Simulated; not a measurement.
# Au4ScSr, r2SCAN: a self-consistent calculation at fixed positions

Program: an electronic-structure code (development build), plane waves with its own PAW datasets. The cell is a crystal's, with a point defect. It was generated, and needn't be a real material.

## Input

Lengths are in Å, energies in eV and positions fractional. Keys for the starting density, mixing and convergence are left out.

```yaml
crystal:
  lattice:
    - [-0.032063, 3.828741, 3.827573]
    - [3.837549, -0.040718, 3.836228]
    - [3.810262, 3.81011, -0.013432]
  atoms:
    - { symbol: Au, position: [0.61708, 0.627335, 0.614636] }
    - { symbol: Au, position: [0.129413, 0.627782, 0.596232] }
    - { symbol: Au, position: [0.59728, 0.64646, 0.147099] }
    - { symbol: Au, position: [0.656481, 0.125041, 0.623404] }
    - { symbol: Sc, position: [0.984357, 0.020806, 0.989918] }
    - { symbol: Sr, position: [0.243737, 0.252272, 0.273037] }
kpoints:
  mp_grid: { grid: [4, 4, 4], shift: [0.0, 0.0, 0.0] }
magnetization:
  spin_polarized: false
scf:
  occupations: { method: gaussian, width: 0.1644 }
  lower_state_search: "off"
hamiltonian:
  pseudopotentials: { kind: paw }
  xc: r2scan
basis:
  ecutwfc: 500
```

## Result

- Free energy: -58351.0664 eV per cell, -9725.1777 eV per atom (its zero depends on the PAW datasets)
- Energy extrapolated to zero smearing: -58351.0232 eV per cell
- Valence electrons: 97
- k-points at the start of the run: 36
- Spin: not polarised

Electrons near each atom are the smooth valence density's integral over a sphere (radii in Å: Au 1.40, Sc 1.40, Sr 1.40). The spheres may overlap, only waves up to 11 Å⁻¹ are summed, and the values aren't ionic charges.

| Atom | Electrons |
|---|---|
| Au 1 | 18.15 |
| Au 2 | 18.16 |
| Au 3 | 18.17 |
| Au 4 | 18.12 |
| Sc 5 | 9.38 |
| Sr 6 | 8.23 |

Long-wave Fourier components of the smooth valence density, as its integral over the cell times exp(-iG·r), in electrons:

| h k l | d, Å | Re | Im |
|---|---|---|---|
| 0 1 0 | 4.463 | -11.5 | 15.3 |
| 1 0 0 | 4.449 | -13.2 | 14.5 |
| 0 0 1 | 4.421 | -18.3 | 10.9 |
| 1 1 1 | 4.400 | -14.8 | -11.5 |
| 0 1 1 | 3.840 | 8.25 | 0.13 |
| 1 0 1 | 3.839 | -2.24 | 2.01 |
| 1 1 0 | 3.839 | 5.96 | -0.66 |
| 1 -1 0 | 2.736 | 9.28 | 7.75 |
| 0 1 -1 | 2.722 | 9.30 | -3.42 |
| 1 0 -1 | 2.716 | 10.1 | -2.48 |
| 1 2 1 | 2.713 | 9.49 | -1.17 |
| 2 1 1 | 2.707 | 8.94 | -5.55 |
| 1 1 2 | 2.694 | 9.18 | 1.67 |
| 1 -1 1 | 2.328 | 16.9 | -14.0 |

This state isn't known to be the ground state.
